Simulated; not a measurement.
# Be2Li2P2, r2SCAN: a self-consistent calculation at fixed positions

Program: an electronic-structure code (development build), plane waves with its own PAW datasets. The cell is a known structure type with other elements put in, at an estimated volume, with no exact symmetry. It was generated, and needn't be a real material.

## Input

Lengths are in Å, energies in eV and positions fractional. Keys for the starting density, mixing and convergence are left out.

```yaml
crystal:
  lattice:
    - [3.51933797, -0.06949804, 0.00997909]
    - [-0.06949804, 3.47418701, 0.02522665]
    - [0.01664212, 0.04206998, 6.00410648]
  atoms:
    - { symbol: Be, position: [0.962061, 0.005728, 0.008842] }
    - { symbol: Be, position: [0.461444, 0.505616, 0.003244] }
    - { symbol: Li, position: [0.442556, 0.974693, 0.659789] }
    - { symbol: Li, position: [0.935049, 0.592407, 0.378658] }
    - { symbol: P, position: [0.596868, 0.01277, 0.280087] }
    - { symbol: P, position: [0.998066, 0.498353, 0.806438] }
kpoints:
  mp_grid: { grid: [5, 5, 3], shift: [0.5, 0.5, 0.0] }
magnetization:
  spin_polarized: false
scf:
  occupations: { method: fermi_dirac }
  lower_state_search: "off"
hamiltonian:
  pseudopotentials: { kind: paw }
  xc: r2scan
basis:
  ecutwfc: 500
```

## Result

- Free energy: -2117.5506 eV per cell, -352.9251 eV per atom (its zero depends on the PAW datasets)
- Energy extrapolated to zero smearing: -2117.5478 eV per cell
- Valence electrons: 20
- k-points at the start of the run: 38
- Spin: not polarised

Electrons near each atom are the smooth valence density's integral over a sphere (radii in Å: Be 1.31, Li 1.40, P 1.39). The spheres may overlap, only waves up to 11 Å⁻¹ are summed, and the values aren't ionic charges.

| Atom | Electrons |
|---|---|
| Be 1 | 2.40 |
| Be 2 | 2.21 |
| Li 3 | 3.00 |
| Li 4 | 3.32 |
| P 5 | 4.78 |
| P 6 | 4.98 |

Long-wave Fourier components of the smooth valence density, as the integral over the cell of the density times exp(-iG·r), in electrons:

| h k l | d, Å | Re | Im |
|---|---|---|---|
| 0 0 1 | 6.004 | 0.33 | -0.01 |
| 1 0 0 | 3.517 | 0.46 | 1.58 |
| 0 1 0 | 3.472 | 0.30 | 1.24 |
| 1 0 1 | 3.043 | 2.94 | 0.31 |
| 1 0 -1 | 3.027 | -1.52 | -1.02 |
| 0 1 1 | 3.025 | -0.53 | -1.97 |
| 0 0 2 | 3.002 | -2.77 | 2.05 |
| 0 1 -1 | 2.987 | -1.18 | 0.08 |
| 1 -1 0 | 2.522 | -4.07 | -0.94 |
| 1 1 0 | 2.423 | -4.27 | 0.21 |
| 1 -1 -1 | 2.330 | 2.01 | 2.10 |
| 1 -1 1 | 2.320 | 1.49 | 0.30 |
| 1 0 2 | 2.290 | -0.56 | 2.96 |
| 0 1 2 | 2.287 | -1.50 | -3.12 |

This state isn't known to be the ground state.
